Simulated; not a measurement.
# NaTi, PBE: a self-consistent calculation at fixed positions

Program: an electronic-structure code (development build), plane waves with its own PAW datasets. The cell is a known structure type with other elements put in, at an estimated volume. It was generated, and needn't be a real material.

## Input

Lengths are in Å, energies in eV and positions fractional. Keys for the starting density, mixing and convergence are left out.

```yaml
crystal:
  lattice:
    - [3.324877, 0.0, 0.0]
    - [0.0, 3.324877, 0.0]
    - [0.0, 0.0, 3.324877]
  atoms:
    - { symbol: Na, position: [0.0, 0.0, 0.0] }
    - { symbol: Ti, position: [0.5, 0.5, 0.5] }
kpoints:
  mp_grid: { grid: [5, 5, 5], shift: [0.0, 0.0, 0.0] }
magnetization:
  spin_polarized: false
scf:
  occupations: { method: fermi_dirac }
  lower_state_search: "off"
hamiltonian:
  pseudopotentials: { kind: paw }
  xc: pbe
basis:
  ecutwfc: 420
```

## Result

- Free energy: -3983.6483 eV per cell, -1991.8241 eV per atom (its zero depends on the PAW datasets)
- Energy extrapolated to zero smearing: -3983.6008 eV per cell
- Valence electrons: 21
- k-points at the start of the run: 10
- Spin: not polarised

Electrons near each atom are the smooth valence density's integral over a sphere (radii in Å: Na 1.40, Ti 1.40). The spheres may overlap, only waves up to 11 Å⁻¹ are summed, and the values aren't ionic charges.

| Atom | Electrons |
|---|---|
| Na 1 | 8.72 |
| Ti 2 | 10.67 |

Long-wave Fourier components of the smooth valence density, as its integral over the cell times exp(-iG·r), in electrons:

| h k l | d, Å | Re | Im |
|---|---|---|---|
| 0 0 1 | 3.325 | -0.89 | 0.00 |
| 0 1 0 | 3.325 | -0.89 | 0.00 |
| 1 0 0 | 3.325 | -0.89 | 0.00 |
| 0 1 1 | 2.351 | 11.7 | 0.00 |
| 0 1 -1 | 2.351 | 11.7 | 0.00 |
| 1 0 1 | 2.351 | 11.7 | 0.00 |
| 1 0 -1 | 2.351 | 11.7 | 0.00 |
| 1 1 0 | 2.351 | 11.7 | 0.00 |
| 1 -1 0 | 2.351 | 11.7 | 0.00 |
| 1 1 1 | 1.920 | 0.55 | 0.00 |
| 1 1 -1 | 1.920 | 0.55 | 0.00 |
| 1 -1 1 | 1.920 | 0.55 | 0.00 |
| 1 -1 -1 | 1.920 | 0.55 | 0.00 |
| 0 0 2 | 1.662 | 8.36 | 0.00 |

This state isn't known to be the ground state.
